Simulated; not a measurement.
# Cs2InLuF6, PBE: a self-consistent calculation at fixed positions

Program: an electronic-structure code (development build), plane waves with its own PAW datasets. The cell is a known structure type with other elements put in, at an estimated volume. It was generated, and needn't be a real material.

## Input

Lengths are in Å, energies in eV and positions fractional. Keys for the starting density, mixing and convergence are left out.

```yaml
crystal:
  lattice:
    - [0.0, 4.458369, 4.458369]
    - [4.458369, 0.0, 4.458369]
    - [4.458369, 4.458369, 0.0]
  atoms:
    - { symbol: Cs, position: [0.25, 0.25, 0.25] }
    - { symbol: Cs, position: [0.75, 0.75, 0.75] }
    - { symbol: In, position: [0.0, 0.0, 0.0] }
    - { symbol: Lu, position: [0.5, 0.5, 0.5] }
    - { symbol: F, position: [0.771, 0.229, 0.229] }
    - { symbol: F, position: [0.229, 0.771, 0.229] }
    - { symbol: F, position: [0.229, 0.771, 0.771] }
    - { symbol: F, position: [0.771, 0.229, 0.771] }
    - { symbol: F, position: [0.229, 0.229, 0.771] }
    - { symbol: F, position: [0.771, 0.771, 0.229] }
kpoints:
  mp_grid: { grid: [4, 4, 4], shift: [0.0, 0.0, 0.0] }
magnetization:
  spin_polarized: false
scf:
  occupations: { method: fermi_dirac, width: 0.1439 }
  lower_state_search: "off"
hamiltonian:
  pseudopotentials: { kind: paw }
  xc: pbe
basis:
  ecutwfc: 420
```

## Result

- Free energy: -36528.6849 eV per cell, -3652.8685 eV per atom (its zero depends on the PAW datasets)
- Energy extrapolated to zero smearing: -36528.4957 eV per cell
- Valence electrons: 98
- k-points at the start of the run: 8
- Spin: not polarised

Electrons near each atom are the smooth valence density's integral over a sphere (radii in Å: Cs 1.40, In 1.40, Lu 1.40, F 0.96). The spheres may overlap, only waves up to 11 Å⁻¹ are summed, and the values aren't ionic charges.

| Atom | Electrons |
|---|---|
| Cs 1 | 6.72 |
| Cs 2 | 6.72 |
| In 3 | 12.06 |
| Lu 4 | 22.76 |
| F 5 | 6.73 |
| F 6 | 6.73 |
| F 7 | 6.73 |
| F 8 | 6.73 |
| F 9 | 6.73 |
| F 10 | 6.73 |

Long-wave Fourier components of the smooth valence density, as its integral over the cell times exp(-iG·r), in electrons:

| h k l | d, Å | Re | Im |
|---|---|---|---|
| 0 0 1 | 5.148 | -5.79 | 0.00 |
| 0 1 0 | 5.148 | -5.79 | 0.00 |
| 1 0 0 | 5.148 | -5.79 | 0.00 |
| 1 1 1 | 5.148 | -5.79 | 0.00 |
| 0 1 1 | 4.458 | 32.7 | 0.00 |
| 1 0 1 | 4.458 | 32.7 | 0.00 |
| 1 1 0 | 4.458 | 32.7 | 0.00 |
| 0 1 -1 | 3.152 | 21.6 | 0.00 |
| 1 0 -1 | 3.152 | 21.6 | 0.00 |
| 1 1 2 | 3.152 | 21.6 | 0.00 |
| 1 2 1 | 3.152 | 21.6 | 0.00 |
| 1 -1 0 | 3.152 | 21.6 | 0.00 |
| 2 1 1 | 3.152 | 21.6 | 0.00 |
| 0 1 2 | 2.688 | -10.5 | 0.00 |

This state isn't known to be the ground state.
